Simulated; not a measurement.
# Cu2Rh4S8, PBE: a self-consistent calculation at fixed positions

Program: an electronic-structure code (development build), plane waves with its own PAW datasets. The cell is a slab in vacuum. It was generated, and needn't be a real material.

## Input

Lengths are in Å, energies in eV and positions fractional. Keys for the starting density, mixing and convergence are left out.

```yaml
crystal:
  lattice:
    - [6.86756, 0.0, 0.0]
    - [0.300544, -6.835982, 0.0]
    - [0.0, 0.0, 14.522992]
  atoms:
    - { symbol: Cu, position: [0.822898, 0.19144, 0.135956] }
    - { symbol: Cu, position: [0.822376, 0.700247, 0.28217] }
    - { symbol: Rh, position: [0.311519, 0.966278, 0.217732] }
    - { symbol: Rh, position: [0.565584, 0.663554, 0.048176] }
    - { symbol: Rh, position: [0.068431, 0.696306, 0.039353] }
    - { symbol: Rh, position: [0.324321, 0.443066, 0.200452] }
    - { symbol: S, position: [0.317724, 0.473115, 0.050265] }
    - { symbol: S, position: [0.548664, 0.182466, 0.222889] }
    - { symbol: S, position: [0.534097, 0.689142, 0.199265] }
    - { symbol: S, position: [0.808689, 0.450097, 0.028074] }
    - { symbol: S, position: [0.089158, 0.708455, 0.202028] }
    - { symbol: S, position: [0.78811, 0.930144, 0.046438] }
    - { symbol: S, position: [0.313744, 0.929926, 0.054601] }
    - { symbol: S, position: [0.080323, 0.203107, 0.22004] }
kpoints:
  mp_grid: { grid: [3, 3, 1], shift: [0.0, 0.0, 0.0] }
magnetization:
  spin_polarized: false
scf:
  occupations: { method: fermi_dirac }
  lower_state_search: "off"
hamiltonian:
  pseudopotentials: { kind: paw }
  xc: pbe
basis:
  ecutwfc: 420
```

## Result

- Free energy: -46078.6661 eV per cell, -3291.3333 eV per atom (its zero depends on the PAW datasets)
- Energy extrapolated to zero smearing: -46078.4971 eV per cell
- Valence electrons: 154
- k-points at the start of the run: 5
- Spin: not polarised

Electrons near each atom are the smooth valence density's integral over a sphere (radii in Å: Cu 1.40, Rh 1.40, S 1.32). The spheres may overlap, only waves up to 11 Å⁻¹ are summed, and the values aren't ionic charges.

| Atom | Electrons |
|---|---|
| Cu 1 | 18.85 |
| Cu 2 | 18.36 |
| Rh 3 | 16.55 |
| Rh 4 | 16.71 |
| Rh 5 | 16.34 |
| Rh 6 | 16.60 |
| S 7 | 5.69 |
| S 8 | 5.46 |
| S 9 | 5.63 |
| S 10 | 5.39 |
| S 11 | 5.50 |
| S 12 | 5.29 |
| S 13 | 5.28 |
| S 14 | 5.51 |

Long-wave Fourier components of the smooth valence density, as its integral over the cell times exp(-iG·r), in electrons:

| h k l | d, Å | Re | Im |
|---|---|---|---|
| 0 0 1 | 14.523 | 76.8 | -102 |
| 0 0 2 | 7.261 | -20.2 | -62.9 |
| 1 0 0 | 6.861 | 0.87 | 1.75 |
| 0 1 0 | 6.836 | -11.6 | 27.5 |
| 1 0 1 | 6.204 | -2.48 | 0.91 |
| 1 0 -1 | 6.204 | 1.25 | -0.84 |
| 0 1 1 | 6.185 | 0.54 | 15.9 |
| 0 1 -1 | 6.185 | -19.3 | 11.6 |
| 1 0 2 | 4.987 | -2.10 | 12.6 |
| 1 0 -2 | 4.987 | 8.39 | 4.56 |
| 0 1 2 | 4.977 | -16.8 | 12.7 |
| 0 1 -2 | 4.977 | -2.63 | 11.8 |
| 1 1 0 | 4.953 | 3.14 | 0.78 |
| 0 0 3 | 4.841 | -5.04 | 3.89 |

This state isn't known to be the ground state.
